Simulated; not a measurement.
# ReRu, PBE: a self-consistent calculation at fixed positions

Program: an electronic-structure code (development build), plane waves with its own PAW datasets. The cell is a known structure type with other elements put in, then strained and with its atoms displaced. It was generated, and needn't be a real material.

## Input

Lengths are in Å, energies in eV and positions fractional. Keys for the starting density, mixing and convergence are left out.

```yaml
crystal:
  lattice:
    - [2.998804, 0.024681, -0.012596]
    - [0.024681, 2.974674, -0.005308]
    - [-0.012596, -0.005308, 2.968392]
  atoms:
    - { symbol: Re, position: [0.492355, 0.508007, 0.479919] }
    - { symbol: Ru, position: [0.00721, 0.998955, 0.96639] }
kpoints:
  mp_grid: { grid: [6, 6, 6], shift: [0.0, 0.5, 0.5] }
magnetization:
  spin_polarized: false
scf:
  occupations: { method: fermi_dirac }
  lower_state_search: "off"
hamiltonian:
  pseudopotentials: { kind: paw }
  xc: pbe
basis:
  ecutwfc: 420
```

## Result

- Free energy: -16745.3467 eV per cell, -8372.6734 eV per atom (its zero depends on the PAW datasets)
- Energy extrapolated to zero smearing: -16745.2945 eV per cell
- Valence electrons: 31
- k-points at the start of the run: 108
- Spin: not polarised

Electrons near each atom are the smooth valence density's integral over a sphere (radii in Å: Re 1.40, Ru 1.40). The spheres may overlap, only waves up to 11 Å⁻¹ are summed, and the values aren't ionic charges.

| Atom | Electrons |
|---|---|
| Re 1 | 14.12 |
| Ru 2 | 15.80 |

Long-wave Fourier components of the smooth valence density, as its integral over the cell times exp(-iG·r), in electrons:

| h k l | d, Å | Re | Im |
|---|---|---|---|
| 1 0 0 | 2.998 | 1.42 | -0.85 |
| 0 1 0 | 2.974 | 1.43 | 0.48 |
| 0 0 1 | 2.968 | 1.27 | 1.00 |
| 1 1 0 | 2.129 | 11.4 | -0.26 |
| 1 0 -1 | 2.118 | 11.1 | -1.99 |
| 0 1 -1 | 2.105 | 11.0 | -2.14 |
| 1 0 1 | 2.101 | 11.0 | 1.88 |
| 0 1 1 | 2.097 | 11.0 | 1.72 |
| 1 -1 0 | 2.094 | 11.1 | 0.16 |
| 1 1 -1 | 1.737 | 0.91 | -0.65 |
| 1 1 1 | 1.723 | 0.97 | 0.33 |
| 1 -1 -1 | 1.714 | 0.85 | -1.01 |
| 1 -1 1 | 1.709 | 1.02 | -0.05 |
| 2 0 0 | 1.499 | 5.27 | -0.07 |

This state isn't known to be the ground state.
